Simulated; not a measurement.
# ZnBr2, a composed functional: a self-consistent calculation at fixed positions

Program: an electronic-structure code (development build), plane waves with its own PAW datasets. The cell is disordered. It was generated, and needn't be a real material.

## Input

Lengths are in Å, energies in eV and positions fractional. Keys for the starting density, mixing and convergence are left out.

```yaml
crystal:
  lattice:
    - [4.213712, 0.835319, 0.873613]
    - [0.702026, 5.761719, -0.413566]
    - [0.278875, -0.255536, 3.886509]
  atoms:
    - { symbol: Zn, position: [0.827843, 0.444424, 0.363156] }
    - { symbol: Br, position: [0.398372, 0.141981, 0.634476] }
    - { symbol: Br, position: [0.154359, 0.764332, 0.96532] }
kpoints:
  mp_grid: { grid: [5, 4, 5], shift: [0.0, 0.0, 0.0] }
magnetization:
  spin_polarized: false
scf:
  occupations: { method: tetrahedron }
  lower_state_search: "off"
hamiltonian:
  pseudopotentials: { kind: paw }
  xc: { exchange: { rpbe: 0.22, pbe: 0.78 }, correlation: pbe }
basis:
  ecutwfc: 420
```

## Result

- Free energy: -8889.4425 eV per cell, -2963.1475 eV per atom (its zero depends on the PAW datasets)
- Valence electrons: 26
- k-points at the start of the run: 51
- Spin: not polarised

Electrons near each atom are the smooth valence density's integral over a sphere (radii in Å: Zn 1.40, Br 1.40). The spheres may overlap, only waves up to 11 Å⁻¹ are summed, and the values aren't ionic charges.

| Atom | Electrons |
|---|---|
| Zn 1 | 10.54 |
| Br 2 | 5.93 |
| Br 3 | 5.94 |

Long-wave Fourier components of the smooth valence density, as its integral over the cell times exp(-iG·r), in electrons:

| h k l | d, Å | Re | Im |
|---|---|---|---|
| 0 1 0 | 5.435 | -5.87 | -2.35 |
| 1 0 0 | 3.992 | 3.43 | 2.23 |
| 1 1 0 | 3.905 | -1.71 | -6.09 |
| 0 0 1 | 3.686 | -4.76 | -3.21 |
| 0 1 -1 | 3.414 | 5.26 | -0.75 |
| 1 0 1 | 3.251 | 8.63 | -10.9 |
| 1 1 1 | 2.897 | -2.35 | 5.61 |
| 1 -1 0 | 2.799 | -7.94 | -9.34 |
| 0 1 1 | 2.783 | 2.94 | 12.2 |
| 0 2 0 | 2.718 | 3.25 | 3.24 |
| 1 2 0 | 2.711 | -3.52 | 11.9 |
| 1 -1 1 | 2.694 | 0.16 | 7.61 |
| 1 1 -1 | 2.506 | 9.67 | 5.64 |
| 0 2 -1 | 2.457 | -10.0 | 3.30 |

This state isn't known to be the ground state.
